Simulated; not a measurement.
# K3SI, r2SCAN: a self-consistent calculation at fixed positions

Program: an electronic-structure code (development build), plane waves with its own PAW datasets. The cell is a known structure type with other elements put in, then strained and with its atoms displaced. It was generated, and needn't be a real material.

## Input

Lengths are in Å, energies in eV and positions fractional. Keys for the starting density, mixing and convergence are left out.

```yaml
crystal:
  lattice:
    - [5.274753, 0.019428, 0.017735]
    - [0.019428, 5.452338, 0.108915]
    - [0.017735, 0.108915, 5.455657]
  atoms:
    - { symbol: K, position: [0.480789, 0.484589, 0.997991] }
    - { symbol: K, position: [0.990304, 0.52092, 0.504624] }
    - { symbol: K, position: [0.499167, 0.025182, 0.525895] }
    - { symbol: S, position: [0.530679, 0.511495, 0.426986] }
    - { symbol: I, position: [0.948582, 0.040382, 0.967484] }
kpoints:
  mp_grid: { grid: [4, 4, 4], shift: [0.0, 0.5, 0.5] }
magnetization:
  spin_polarized: false
scf:
  occupations: { method: fermi_dirac }
  lower_state_search: "off"
hamiltonian:
  pseudopotentials: { kind: paw }
  xc: r2scan
basis:
  ecutwfc: 500
```

## Result

- Free energy: -13066.0324 eV per cell, -2613.2065 eV per atom (its zero depends on the PAW datasets)
- Energy extrapolated to zero smearing: -13066.0324 eV per cell
- Valence electrons: 50
- k-points at the start of the run: 32
- Spin: not polarised

Electrons near each atom are the smooth valence density's integral over a sphere (radii in Å: K 1.40, S 1.32, I 1.40). The spheres may overlap, only waves up to 11 Å⁻¹ are summed, and the values aren't ionic charges.

| Atom | Electrons |
|---|---|
| K 1 | 8.05 |
| K 2 | 8.01 |
| K 3 | 7.93 |
| S 4 | 5.61 |
| I 5 | 15.14 |

Long-wave Fourier components of the smooth valence density, as its integral over the cell times exp(-iG·r), in electrons:

| h k l | d, Å | Re | Im |
|---|---|---|---|
| 0 0 1 | 5.452 | 2.32 | 2.14 |
| 0 1 0 | 5.449 | 1.53 | -4.13 |
| 1 0 0 | 5.275 | 1.37 | 5.02 |
| 0 1 1 | 3.933 | 10.3 | 1.17 |
| 1 1 0 | 3.803 | 9.82 | 2.48 |
| 1 0 1 | 3.803 | 8.22 | 5.19 |
| 0 1 -1 | 3.780 | 8.18 | -8.46 |
| 1 0 -1 | 3.779 | 9.08 | -1.08 |
| 1 -1 0 | 3.777 | 8.18 | 4.17 |
| 1 1 1 | 3.168 | 22.7 | 1.34 |
| 1 -1 -1 | 3.139 | 22.7 | 8.31 |
| 1 1 -1 | 3.073 | 23.5 | 1.35 |
| 1 -1 1 | 3.072 | 20.1 | 7.38 |
| 0 0 2 | 2.726 | 23.3 | 3.88 |

This state isn't known to be the ground state.
